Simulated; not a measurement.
# Ti3Ag, a composed functional: a self-consistent calculation at fixed positions

Program: an electronic-structure code (development build), plane waves with its own PAW datasets. The cell is a slab in vacuum. It was generated, and needn't be a real material.

## Input

Lengths are in Å, energies in eV and positions fractional. Keys for the starting density, mixing and convergence are left out.

```yaml
crystal:
  lattice:
    - [4.219977, 0.0, 0.0]
    - [-0.006947, 5.80206, 0.0]
    - [0.0, 0.0, 18.91778192]
  atoms:
    - { symbol: Ti, position: [0.989699, 0.83681, 0.53015938], spin: 1.0 }
    - { symbol: Ti, position: [0.535221, 0.130855, 0.45872609], spin: 1.0 }
    - { symbol: Ag, position: [0.014056, 0.347342, 0.55068728] }
    - { symbol: Ti, position: [0.530349, 0.570253, 0.44931272], spin: 1.0 }
kpoints:
  mp_grid: { grid: [4, 3, 1], shift: [0.0, 0.0, 0.0] }
magnetization:
  spin_polarized: true
scf:
  occupations: { method: gaussian, width: 0.1884 }
hamiltonian:
  pseudopotentials: { kind: paw }
  xc: { exchange: r2scan, correlation: pbesol }
efield:
  axis: 3
  dipole_correction: true
basis:
  ecutwfc: 500
```

## Result

- Free energy: -15129.0395 eV per cell, -3782.2599 eV per atom (its zero depends on the PAW datasets)
- Energy extrapolated to zero smearing: -15128.9998 eV per cell
- Valence electrons: 55
- k-points at the start of the run: 7
- Spin: collinear
- Total spin moment of the cell: about 7.6 μB

Electrons near each atom are the smooth valence density's integral over a sphere (radii in Å: Ti 1.40, Ag 1.40). The spheres may overlap, only waves up to 11 Å⁻¹ are summed, and the values aren't ionic charges. The spin moments are the program's own, from other spheres that don't overlap.

| Atom | Electrons | Spin moment, μB |
|---|---|---|
| Ti 1 | 10.54 | 1.80 |
| Ti 2 | 10.60 | 1.60 |
| Ag 3 | 18.02 | 0.09 |
| Ti 4 | 10.60 | 1.64 |

Long-wave Fourier components of the smooth valence density, as its integral over the cell times exp(-iG·r), in electrons:

| h k l | d, Å | Re | Im |
|---|---|---|---|
| 0 0 1 | 18.918 | -52.1 | 1.39 |
| 0 0 2 | 9.459 | 44.0 | -2.70 |
| 0 0 3 | 6.306 | -32.5 | 3.78 |
| 0 1 0 | 5.802 | -6.69 | -8.30 |
| 0 1 1 | 5.547 | 8.17 | 6.67 |
| 0 1 -1 | 5.547 | 3.86 | 8.59 |
| 0 1 2 | 4.946 | -7.97 | -3.99 |
| 0 1 -2 | 4.946 | -0.29 | -7.56 |
| 0 0 4 | 4.729 | 19.6 | -4.45 |
| 0 1 3 | 4.270 | 6.14 | 0.77 |
| 0 1 -3 | 4.270 | -3.23 | 5.46 |
| 1 0 0 | 4.220 | 6.55 | 2.93 |
| 1 0 1 | 4.119 | -4.98 | 8.26 |
| 1 0 -1 | 4.119 | -7.63 | -13.9 |

This state isn't known to be the ground state.
